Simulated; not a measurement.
# Zn4Te4, r2SCAN: a self-consistent calculation at fixed positions

Program: an electronic-structure code (development build), plane waves with its own PAW datasets. The cell is strained, with displaced atoms. It was generated, and needn't be a real material.

## Input

Lengths are in Å, energies in eV and positions fractional. Keys for the starting density, mixing and convergence are left out.

```yaml
crystal:
  lattice:
    - [6.371125, 3.733681, 0.003414]
    - [-2.124743, 3.735473, -0.04847]
    - [4.290401, -0.067999, 7.099384]
  atoms:
    - { symbol: Zn, position: [0.162336, 0.491599, 0.976483] }
    - { symbol: Zn, position: [0.631061, 0.020792, 0.013624] }
    - { symbol: Zn, position: [0.09423, 0.255518, 0.493534] }
    - { symbol: Zn, position: [0.574773, 0.796259, 0.49015] }
    - { symbol: Te, position: [0.488694, 0.198572, 0.37396] }
    - { symbol: Te, position: [0.968175, 0.73631, 0.385412] }
    - { symbol: Te, position: [0.392467, 0.947045, 0.893537] }
    - { symbol: Te, position: [0.883214, 0.450987, 0.899998] }
kpoints:
  mp_grid: { grid: [3, 5, 3], shift: [0.0, 0.5, 0.0] }
magnetization:
  spin_polarized: false
scf:
  occupations: { method: fermi_dirac }
  lower_state_search: "off"
hamiltonian:
  pseudopotentials: { kind: paw }
  xc: r2scan
basis:
  ecutwfc: 500
```

## Result

- Free energy: -41285.5033 eV per cell, -5160.6879 eV per atom (its zero depends on the PAW datasets)
- Energy extrapolated to zero smearing: -41285.5033 eV per cell
- Valence electrons: 112
- k-points at the start of the run: 23
- Spin: not polarised

Electrons near each atom are the smooth valence density's integral over a sphere (radii in Å: Zn 1.40, Te 1.40). The spheres may overlap, only waves up to 11 Å⁻¹ are summed, and the values aren't ionic charges.

| Atom | Electrons |
|---|---|
| Zn 1 | 11.33 |
| Zn 2 | 11.42 |
| Zn 3 | 11.19 |
| Zn 4 | 11.32 |
| Te 5 | 14.34 |
| Te 6 | 14.23 |
| Te 7 | 14.29 |
| Te 8 | 14.25 |

Long-wave Fourier components of the smooth valence density, as the integral over the cell of the density times exp(-iG·r), in electrons:

| h k l | d, Å | Re | Im |
|---|---|---|---|
| 0 0 1 | 7.072 | 1.86 | -2.77 |
| 1 0 1 | 6.549 | 1.37 | 1.16 |
| 1 0 0 | 6.543 | -3.05 | 0.01 |
| 0 1 -1 | 4.137 | -4.31 | 1.89 |
| 0 1 0 | 4.085 | 5.00 | -1.30 |
| 1 0 2 | 3.976 | 1.73 | 0.38 |
| 1 0 -1 | 3.972 | -4.16 | -2.29 |
| 1 1 0 | 3.735 | -41.6 | 2.92 |
| 1 -1 1 | 3.693 | -43.1 | -5.41 |
| 2 0 1 | 3.692 | -35.9 | -1.68 |
| 0 0 2 | 3.536 | 42.9 | 44.9 |
| 1 1 -1 | 3.329 | -25.0 | 1.45 |
| 1 -1 2 | 3.300 | 14.8 | 6.75 |
| 1 1 1 | 3.277 | 20.1 | -1.25 |

This state isn't known to be the ground state.
